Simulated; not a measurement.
# Ce4Sn2S10, PBE: a self-consistent calculation at fixed positions

Program: an electronic-structure code (development build), plane waves with its own PAW datasets. The cell is a known structure type with other elements put in, then strained and with its atoms displaced. It was generated, and needn't be a real material.

## Input

Lengths are in Å, energies in eV and positions fractional. Keys for the starting density, mixing and convergence are left out.

```yaml
crystal:
  lattice:
    - [7.880963, 0.073366, 0.09887]
    - [0.106917, 11.264909, 0.232809]
    - [0.048757, 0.078782, 3.837989]
  atoms:
    - { symbol: Ce, position: [0.462851, 0.173936, 0.480689] }
    - { symbol: Ce, position: [0.538103, 0.829932, 0.500467] }
    - { symbol: Ce, position: [0.970926, 0.327789, 0.492954] }
    - { symbol: Ce, position: [0.024835, 0.673391, 0.498115] }
    - { symbol: Sn, position: [0.002259, 0.001, 0.987125] }
    - { symbol: Sn, position: [0.500125, 0.498686, 0.001283] }
    - { symbol: S, position: [0.835928, 0.092393, 0.476285] }
    - { symbol: S, position: [0.170295, 0.897574, 0.53176] }
    - { symbol: S, position: [0.330223, 0.415206, 0.488726] }
    - { symbol: S, position: [0.671763, 0.600903, 0.482558] }
    - { symbol: S, position: [0.18666, 0.197657, 0.994945] }
    - { symbol: S, position: [0.833996, 0.8061, 0.995514] }
    - { symbol: S, position: [0.688482, 0.301224, 0.980615] }
    - { symbol: S, position: [0.327785, 0.701094, 0.030071] }
    - { symbol: S, position: [0.496797, 0.00673, 0.994181] }
    - { symbol: S, position: [0.979632, 0.505177, 0.008616] }
kpoints:
  mp_grid: { grid: [3, 2, 5], shift: [0.5, 0.5, 0.5] }
magnetization:
  spin_polarized: false
scf:
  occupations: { method: fermi_dirac }
  lower_state_search: "off"
hamiltonian:
  pseudopotentials: { kind: paw }
  xc: pbe
basis:
  ecutwfc: 420
```

## Result

- Free energy: -47393.8296 eV per cell, -2962.1143 eV per atom (its zero depends on the PAW datasets)
- Energy extrapolated to zero smearing: -47393.3944 eV per cell
- Valence electrons: 136
- k-points at the start of the run: 15
- Spin: not polarised

Electrons near each atom are the smooth valence density's integral over a sphere (radii in Å: Ce 1.40, Sn 1.40, S 1.32). The spheres may overlap, only waves up to 11 Å⁻¹ are summed, and the values aren't ionic charges.

| Atom | Electrons |
|---|---|
| Ce 1 | 9.34 |
| Ce 2 | 9.32 |
| Ce 3 | 9.32 |
| Ce 4 | 9.35 |
| Sn 5 | 12.27 |
| Sn 6 | 12.24 |
| S 7 | 5.39 |
| S 8 | 5.39 |
| S 9 | 5.40 |
| S 10 | 5.38 |
| S 11 | 5.37 |
| S 12 | 5.40 |
| S 13 | 5.34 |
| S 14 | 5.34 |
| S 15 | 5.48 |
| S 16 | 5.47 |

Long-wave Fourier components of the smooth valence density, as its integral over the cell times exp(-iG·r), in electrons:

| h k l | d, Å | Re | Im |
|---|---|---|---|
| 0 1 0 | 11.256 | 0.19 | 0.43 |
| 1 0 0 | 7.878 | 0.67 | 0.58 |
| 1 1 0 | 6.510 | 6.93 | -0.30 |
| 1 -1 0 | 6.400 | 8.47 | -1.36 |
| 0 2 0 | 5.628 | 4.85 | -0.28 |
| 1 2 0 | 4.619 | -0.98 | 0.52 |
| 1 -2 0 | 4.541 | 0.08 | -0.09 |
| 2 0 0 | 3.939 | 34.1 | 2.37 |
| 0 0 1 | 3.835 | 1.22 | -1.00 |
| 0 3 0 | 3.752 | -0.91 | -0.48 |
| 2 1 0 | 3.739 | 4.97 | -0.43 |
| 2 -1 0 | 3.697 | -4.61 | -1.76 |
| 0 1 1 | 3.676 | -0.09 | 1.08 |
| 0 1 -1 | 3.585 | 0.68 | -2.39 |

This state isn't known to be the ground state.
